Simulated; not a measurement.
# Br8Pa2, PBE: a self-consistent calculation at fixed positions

Program: an electronic-structure code (development build), plane waves with its own PAW datasets. The cell matches entry 1527192 of the Crystallography Open Database, at 0.987 times its volume per atom.

## Input

Lengths are in Å, energies in eV and positions fractional. Keys for the starting density, mixing and convergence are left out.

```yaml
crystal:
  lattice:
    - [-4.393152, 4.393152, 3.961504]
    - [4.393152, -4.393152, 3.961504]
    - [4.393152, 4.393152, -3.961504]
  atoms:
    - { symbol: Br, position: [0.361, 0.804, 0.557] }
    - { symbol: Br, position: [0.804, 0.747, 0.443] }
    - { symbol: Br, position: [0.747, 0.804, 0.943] }
    - { symbol: Br, position: [0.804, 0.361, 0.057] }
    - { symbol: Br, position: [0.639, 0.196, 0.443] }
    - { symbol: Br, position: [0.196, 0.639, 0.943] }
    - { symbol: Br, position: [0.253, 0.196, 0.057] }
    - { symbol: Br, position: [0.196, 0.253, 0.557] }
    - { symbol: Pa, position: [0.125, 0.875, 0.25] }
    - { symbol: Pa, position: [0.875, 0.125, 0.75] }
kpoints:
  mp_grid: { grid: [3, 3, 3], shift: [0.5, 0.5, 0.5] }
magnetization:
  spin_polarized: false
scf:
  occupations: { method: fermi_dirac }
  lower_state_search: "off"
hamiltonian:
  pseudopotentials: { kind: paw }
  xc: pbe
basis:
  ecutwfc: 420
```

## Result

- Free energy: -49575.1141 eV per cell, -4957.5114 eV per atom (its zero depends on the PAW datasets)
- Energy extrapolated to zero smearing: -49574.8180 eV per cell
- Valence electrons: 82
- k-points at the start of the run: 6
- Spin: not polarised

Electrons near each atom are the smooth valence density's integral over a sphere (radii in Å: Br 1.40, Pa 1.40). The spheres may overlap, only waves up to 11 Å⁻¹ are summed, and the values aren't ionic charges.

| Atom | Electrons |
|---|---|
| Br 1 | 6.15 |
| Br 2 | 6.15 |
| Br 3 | 6.15 |
| Br 4 | 6.15 |
| Br 5 | 6.15 |
| Br 6 | 6.15 |
| Br 7 | 6.15 |
| Br 8 | 6.15 |
| Pa 9 | 9.70 |
| Pa 10 | 9.70 |

Long-wave Fourier components of the smooth valence density, as its integral over the cell times exp(-iG·r), in electrons:

| h k l | d, Å | Re | Im |
|---|---|---|---|
| 0 1 0 | 5.884 | 13.5 | 0.00 |
| 0 1 -1 | 5.884 | -13.5 | 0.00 |
| 1 0 0 | 5.884 | 13.5 | 0.00 |
| 1 0 -1 | 5.884 | 13.5 | 0.00 |
| 1 -1 1 | 4.393 | -19.7 | 0.00 |
| 1 -1 -1 | 4.393 | 19.7 | 0.00 |
| 0 1 1 | 3.520 | -0.09 | 0.00 |
| 0 1 -2 | 3.520 | 0.09 | 0.00 |
| 1 0 1 | 3.520 | 0.09 | 0.00 |
| 1 0 -2 | 3.520 | 0.09 | 0.00 |
| 1 -2 0 | 3.520 | 0.09 | 0.00 |
| 1 -2 1 | 3.520 | 0.09 | 0.00 |
| 2 -1 0 | 3.520 | 0.09 | 0.00 |
| 2 -1 -1 | 3.520 | -0.09 | 0.00 |

This state isn't known to be the ground state.
